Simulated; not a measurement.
# Sc4F12, a composed functional: a self-consistent calculation at fixed positions

Program: an electronic-structure code (development build), plane waves with its own PAW datasets. The cell is a known structure type with other elements put in, at an estimated volume. It was generated, and needn't be a real material.

## Input

Lengths are in Å, energies in eV and positions fractional. Keys for the starting density, mixing and convergence are left out.

```yaml
crystal:
  lattice:
    - [6.143864, 0.0, 0.0]
    - [0.0, 6.595731, 0.0]
    - [0.0, 0.0, 4.201121]
  atoms:
    - { symbol: Sc, position: [0.367, 0.25, 0.059] }
    - { symbol: Sc, position: [0.133, 0.75, 0.559] }
    - { symbol: Sc, position: [0.867, 0.25, 0.441] }
    - { symbol: Sc, position: [0.633, 0.75, 0.941] }
    - { symbol: F, position: [0.525, 0.25, 0.584] }
    - { symbol: F, position: [0.975, 0.75, 0.084] }
    - { symbol: F, position: [0.025, 0.25, 0.916] }
    - { symbol: F, position: [0.475, 0.75, 0.416] }
    - { symbol: F, position: [0.166, 0.066, 0.377] }
    - { symbol: F, position: [0.334, 0.934, 0.877] }
    - { symbol: F, position: [0.666, 0.434, 0.123] }
    - { symbol: F, position: [0.834, 0.566, 0.623] }
    - { symbol: F, position: [0.834, 0.934, 0.623] }
    - { symbol: F, position: [0.666, 0.066, 0.123] }
    - { symbol: F, position: [0.334, 0.566, 0.877] }
    - { symbol: F, position: [0.166, 0.434, 0.377] }
kpoints:
  mp_grid: { grid: [3, 3, 4], shift: [0.5, 0.5, 0.0] }
magnetization:
  spin_polarized: false
scf:
  occupations: { method: fermi_dirac }
  lower_state_search: "off"
hamiltonian:
  pseudopotentials: { kind: paw }
  xc: { exchange: { b88: 0.42, rpw86: 0.58 }, correlation: pbesol }
basis:
  ecutwfc: 420
```

## Result

- Free energy: -18414.2532 eV per cell, -1150.8908 eV per atom (its zero depends on the PAW datasets)
- Energy extrapolated to zero smearing: -18414.2532 eV per cell
- Valence electrons: 128
- k-points at the start of the run: 12
- Spin: not polarised

Electrons near each atom are the smooth valence density's integral over a sphere (radii in Å: Sc 1.40, F 0.96). The spheres may overlap, only waves up to 11 Å⁻¹ are summed, and the values aren't ionic charges.

| Atom | Electrons |
|---|---|
| Sc 1 | 9.49 |
| Sc 2 | 9.49 |
| Sc 3 | 9.49 |
| Sc 4 | 9.49 |
| F 5 | 6.72 |
| F 6 | 6.72 |
| F 7 | 6.72 |
| F 8 | 6.72 |
| F 9 | 6.74 |
| F 10 | 6.74 |
| F 11 | 6.74 |
| F 12 | 6.74 |
| F 13 | 6.74 |
| F 14 | 6.74 |
| F 15 | 6.74 |
| F 16 | 6.74 |

Long-wave Fourier components of the smooth valence density, as its integral over the cell times exp(-iG·r), in electrons:

| h k l | d, Å | Re | Im |
|---|---|---|---|
| 0 1 1 | 3.543 | -11.5 | 0.00 |
| 0 1 -1 | 3.543 | 11.5 | 0.00 |
| 1 0 1 | 3.468 | -14.0 | 0.00 |
| 1 0 -1 | 3.468 | -14.0 | 0.00 |
| 0 2 0 | 3.298 | -18.4 | 0.00 |
| 2 0 0 | 3.072 | -3.19 | 0.00 |
| 1 1 1 | 3.070 | -9.30 | 0.00 |
| 1 1 -1 | 3.070 | -9.30 | 0.00 |
| 1 -1 1 | 3.070 | 9.30 | 0.00 |
| 1 -1 -1 | 3.070 | 9.30 | 0.00 |
| 2 1 0 | 2.785 | 1.71 | 0.00 |
| 2 -1 0 | 2.785 | -1.71 | 0.00 |
| 2 0 1 | 2.480 | -13.2 | 0.00 |
| 2 0 -1 | 2.480 | 13.2 | 0.00 |

This state isn't known to be the ground state.
